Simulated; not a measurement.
# Pd3Ta, a composed functional: a self-consistent calculation at fixed positions

Program: an electronic-structure code (development build), plane waves with its own PAW datasets. The cell is disordered. It was generated, and needn't be a real material.

## Input

Lengths are in Å, energies in eV and positions fractional. Keys for the starting density, mixing and convergence are left out.

```yaml
crystal:
  lattice:
    - [3.975022, 0.723555, 0.342196]
    - [0.103844, 4.164062, -1.085047]
    - [0.680302, -0.875022, 4.385237]
  atoms:
    - { symbol: Pd, position: [0.135448, 0.049947, 0.84085] }
    - { symbol: Pd, position: [0.837121, 0.865049, 0.249798] }
    - { symbol: Ta, position: [0.833825, 0.526145, 0.614085] }
    - { symbol: Pd, position: [0.504777, 0.414564, 0.119966] }
kpoints:
  mp_grid: { grid: [5, 5, 5], shift: [0.5, 0.0, 0.0] }
magnetization:
  spin_polarized: false
scf:
  occupations: { method: fermi_dirac }
  lower_state_search: "off"
hamiltonian:
  pseudopotentials: { kind: paw }
  xc: { exchange: { slater: 0.45, rpbe: 0.55 }, correlation: lda }
basis:
  ecutwfc: 420
```

## Result

- Free energy: -30716.3944 eV per cell, -7679.0986 eV per atom (its zero depends on the PAW datasets)
- Energy extrapolated to zero smearing: -30716.3481 eV per cell
- Valence electrons: 67
- k-points at the start of the run: 63
- Spin: not polarised

Electrons near each atom are the smooth valence density's integral over a sphere (radii in Å: Pd 1.40, Ta 1.40). The spheres may overlap, only waves up to 11 Å⁻¹ are summed, and the values aren't ionic charges.

| Atom | Electrons |
|---|---|
| Pd 1 | 17.56 |
| Pd 2 | 17.63 |
| Ta 3 | 11.12 |
| Pd 4 | 17.59 |

Long-wave Fourier components of the smooth valence density, as the integral over the cell of the density times exp(-iG·r), in electrons:

| h k l | d, Å | Re | Im |
|---|---|---|---|
| 0 0 1 | 3.896 | 11.2 | -6.13 |
| 1 0 0 | 3.805 | 6.57 | 8.91 |
| 0 1 -1 | 3.724 | -3.53 | -12.8 |
| 0 1 0 | 3.721 | 2.21 | 0.41 |
| 1 0 1 | 3.260 | 7.34 | 1.90 |
| 1 1 0 | 3.160 | 7.46 | 1.00 |
| 1 1 -1 | 2.664 | -12.8 | 3.75 |
| 1 -1 1 | 2.659 | 18.7 | -13.1 |
| 1 0 -1 | 2.385 | -16.6 | -15.0 |
| 1 -1 0 | 2.341 | 22.9 | -12.4 |
| 1 1 1 | 2.287 | 30.1 | -0.27 |
| 0 1 -2 | 2.215 | -8.77 | -24.1 |
| 0 1 1 | 2.214 | 7.30 | -1.62 |
| 0 2 -1 | 2.119 | -14.0 | -2.64 |

This state isn't known to be the ground state.
